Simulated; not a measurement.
# S4GaInCd, PBE: a self-consistent calculation at fixed positions

Program: an electronic-structure code (development build), plane waves with its own PAW datasets. The cell is strained, with displaced atoms. It was generated, and needn't be a real material.

## Input

Lengths are in Å, energies in eV and positions fractional. Keys for the starting density, mixing and convergence are left out.

```yaml
crystal:
  lattice:
    - [4.06018, 0.005968, 0.039924]
    - [-2.024922, 3.522719, 0.016372]
    - [0.129767, 0.136367, 13.094911]
  atoms:
    - { symbol: S, position: [0.020716, 0.93903, 0.337612] }
    - { symbol: S, position: [0.328513, 0.649525, 0.094117] }
    - { symbol: Ga, position: [0.270986, 0.657221, 0.287069] }
    - { symbol: In, position: [0.296593, 0.666701, 0.793522] }
    - { symbol: Cd, position: [0.932202, 0.009141, 0.561892] }
    - { symbol: S, position: [0.711465, 0.336185, 0.918128] }
    - { symbol: S, position: [0.382758, 0.633966, 0.633128] }
kpoints:
  mp_grid: { grid: [5, 5, 2], shift: [0.0, 0.5, 0.5] }
magnetization:
  spin_polarized: false
scf:
  occupations: { method: fermi_dirac }
  lower_state_search: "off"
hamiltonian:
  pseudopotentials: { kind: paw }
  xc: pbe
basis:
  ecutwfc: 420
```

## Result

- Free energy: -21241.3942 eV per cell, -3034.4849 eV per atom (its zero depends on the PAW datasets)
- Energy extrapolated to zero smearing: -21241.3274 eV per cell
- Valence electrons: 70
- k-points at the start of the run: 25
- Spin: not polarised

Electrons near each atom are the smooth valence density's integral over a sphere (radii in Å: S 1.32, Ga 1.40, In 1.40, Cd 1.40). The spheres may overlap, only waves up to 11 Å⁻¹ are summed, and the values aren't ionic charges.

| Atom | Electrons |
|---|---|
| S 1 | 5.47 |
| S 2 | 4.91 |
| Ga 3 | 12.17 |
| In 4 | 11.56 |
| Cd 5 | 18.90 |
| S 6 | 4.99 |
| S 7 | 5.77 |

Long-wave Fourier components of the smooth valence density, as its integral over the cell times exp(-iG·r), in electrons:

| h k l | d, Å | Re | Im |
|---|---|---|---|
| 0 0 1 | 13.091 | -14.5 | 6.04 |
| 0 0 2 | 6.545 | -5.44 | -2.50 |
| 0 0 3 | 4.364 | -0.15 | 18.5 |
| 0 1 0 | 3.525 | 2.40 | 18.2 |
| 1 0 0 | 3.522 | 8.18 | -14.0 |
| 1 -1 0 | 3.514 | -0.88 | 21.6 |
| 1 0 1 | 3.425 | -20.2 | -3.53 |
| 0 1 1 | 3.422 | -13.1 | 1.02 |
| 1 -1 1 | 3.400 | -19.5 | -3.27 |
| 1 -1 -1 | 3.388 | -12.8 | -10.6 |
| 0 1 -1 | 3.386 | -19.4 | -4.40 |
| 1 0 -1 | 3.378 | -8.65 | -3.29 |
| 0 0 4 | 3.273 | 0.93 | -30.1 |
| 1 0 2 | 3.138 | 16.0 | 14.2 |

This state isn't known to be the ground state.
